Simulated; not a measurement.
# Mg3RuPt2Si2, r2SCAN: a self-consistent calculation at fixed positions

Program: an electronic-structure code (development build), plane waves with its own PAW datasets. The cell is a crystal's, with a point defect. It was generated, and needn't be a real material.

## Input

Lengths are in Å, energies in eV and positions fractional. Keys for the starting density, mixing and convergence are left out.

```yaml
crystal:
  lattice:
    - [1.943999, 3.6362, 0.084902]
    - [-2.24389, 3.809342, 0.013958]
    - [0.142455, 0.11461, 8.729997]
  atoms:
    - { symbol: Mg, position: [0.418464, 0.29488, 0.562255] }
    - { symbol: Ru, position: [0.688219, 0.639113, 0.081066] }
    - { symbol: Mg, position: [0.354211, 0.333995, 0.920364] }
    - { symbol: Mg, position: [0.715544, 0.647147, 0.397073] }
    - { symbol: Pt, position: [0.383106, 0.286019, 0.261214] }
    - { symbol: Pt, position: [0.600816, 0.707083, 0.757444] }
    - { symbol: Si, position: [0.967094, 0.021767, 0.276004] }
    - { symbol: Si, position: [0.041064, 0.986013, 0.727258] }
kpoints:
  mp_grid: { grid: [5, 5, 2], shift: [0.5, 0.5, 0.5] }
magnetization:
  spin_polarized: false
scf:
  occupations: { method: gaussian, width: 0.1739 }
  lower_state_search: "off"
hamiltonian:
  pseudopotentials: { kind: paw }
  xc: r2scan
basis:
  ecutwfc: 500
```

## Result

- Free energy: -38022.1517 eV per cell, -4752.7690 eV per atom (its zero depends on the PAW datasets)
- Energy extrapolated to zero smearing: -38022.1216 eV per cell
- Valence electrons: 90
- k-points at the start of the run: 25
- Spin: not polarised

Electrons near each atom are the smooth valence density's integral over a sphere (radii in Å: Mg 1.40, Ru 1.40, Pt 1.40, Si 1.40). The spheres may overlap, only waves up to 11 Å⁻¹ are summed, and the values aren't ionic charges.

| Atom | Electrons |
|---|---|
| Mg 1 | 9.10 |
| Ru 2 | 14.92 |
| Mg 3 | 9.08 |
| Mg 4 | 9.28 |
| Pt 5 | 17.42 |
| Pt 6 | 17.40 |
| Si 7 | 3.97 |
| Si 8 | 4.11 |

Long-wave Fourier components of the smooth valence density, as its integral over the cell times exp(-iG·r), in electrons:

| h k l | d, Å | Re | Im |
|---|---|---|---|
| 0 0 1 | 8.724 | 3.73 | -4.85 |
| 0 0 2 | 4.362 | -13.0 | 1.79 |
| 0 1 0 | 3.774 | -21.0 | 0.65 |
| 1 1 0 | 3.712 | -22.5 | -2.26 |
| 1 0 0 | 3.518 | -33.3 | 6.81 |
| 0 1 -1 | 3.486 | 6.23 | 1.84 |
| 1 1 1 | 3.451 | 6.56 | -0.72 |
| 0 1 1 | 3.443 | -14.7 | 7.94 |
| 1 1 -1 | 3.381 | -9.60 | -10.6 |
| 1 0 1 | 3.312 | -1.29 | -0.76 |
| 1 0 -1 | 3.215 | 0.44 | 4.22 |
| 0 0 3 | 2.908 | 2.52 | -2.71 |
| 0 1 -2 | 2.879 | -5.96 | -1.62 |
| 1 1 2 | 2.868 | -2.16 | 0.56 |

This state isn't known to be the ground state.
